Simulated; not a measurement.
# RePdSn3, PBE: a self-consistent calculation at fixed positions

Program: an electronic-structure code (development build), plane waves with its own PAW datasets. The cell is a known structure type with other elements put in, at an estimated volume. It was generated, and needn't be a real material.

## Input

Lengths are in Å, energies in eV and positions fractional. Keys for the starting density, mixing and convergence are left out.

```yaml
crystal:
  lattice:
    - [0.0, 4.468413, 0.0]
    - [4.468413, 0.0, 0.0]
    - [2.234206, 2.234206, -5.238025]
  atoms:
    - { symbol: Re, position: [0.0, 0.0, 0.0], spin: 2, spin_axis: [0.36523, 0.36523, -0.85628] }
    - { symbol: Pd, position: [0.642, 0.642, 0.716], spin: -1, spin_axis: [0.36523, 0.36523, -0.85628] }
    - { symbol: Sn, position: [0.745, 0.245, 0.51] }
    - { symbol: Sn, position: [0.245, 0.745, 0.51] }
    - { symbol: Sn, position: [0.409, 0.409, 0.182] }
kpoints:
  mp_grid: { grid: [5, 5, 4], shift: [0.5, 0.5, 0.0] }
magnetization:
  noncollinear: true
  spin_orbit: false
scf:
  occupations: { method: fermi_dirac, width: 0.0105 }
hamiltonian:
  pseudopotentials: { kind: paw }
  xc: pbe
basis:
  ecutwfc: 420
```

## Result

- Free energy: -35907.6901 eV per cell, -7181.5380 eV per atom (its zero depends on the PAW datasets)
- Energy extrapolated to zero smearing: -35907.6894 eV per cell
- Valence electrons: 75
- k-points at the start of the run: 33
- Spin: spinor wavefunctions
- Total spin moment of the cell: about (1.1, 1.1, -2.6) μB

Electrons near each atom are the smooth valence density's integral over a sphere (radii in Å: Re 1.40, Pd 1.40, Sn 1.40). The spheres may overlap, only waves up to 11 Å⁻¹ are summed, and the values aren't ionic charges. The spin moments are the program's own, under a smooth weight round each atom that overlaps its neighbours', so an atom can show some of a neighbour's spin and they needn't add up to the total.

| Atom | Electrons | Spin moment (x, y, z), μB |
|---|---|---|
| Re 1 | 13.09 | 0.73, 0.73, -1.72 |
| Pd 2 | 17.82 | 0.02, 0.02, -0.05 |
| Sn 3 | 12.50 | 0.00, 0.00, 0.00 |
| Sn 4 | 12.50 | 0.00, 0.00, 0.00 |
| Sn 5 | 12.49 | 0.00, 0.00, 0.01 |

Long-wave Fourier components of the smooth valence density, as its integral over the cell times exp(-iG·r), in electrons:

| h k l | d, Å | Re | Im |
|---|---|---|---|
| 0 0 1 | 5.238 | -9.15 | 6.18 |
| 0 1 1 | 4.110 | -6.76 | -5.51 |
| 1 0 1 | 4.110 | -6.76 | -5.51 |
| 0 1 0 | 4.110 | -6.76 | 5.51 |
| 1 0 0 | 4.110 | -6.76 | 5.51 |
| 1 -1 0 | 3.160 | 12.3 | 0.00 |
| 1 1 1 | 3.160 | 12.3 | 0.00 |
| 0 1 2 | 2.752 | 18.2 | 2.61 |
| 0 1 -1 | 2.752 | 18.2 | -2.61 |
| 1 0 2 | 2.752 | 18.2 | 2.61 |
| 1 0 -1 | 2.752 | 18.2 | -2.61 |
| 1 -1 1 | 2.705 | 22.8 | 2.76 |
| 1 -1 -1 | 2.705 | 22.8 | -2.76 |
| 1 1 0 | 2.705 | 22.8 | -2.76 |

This state isn't known to be the ground state.
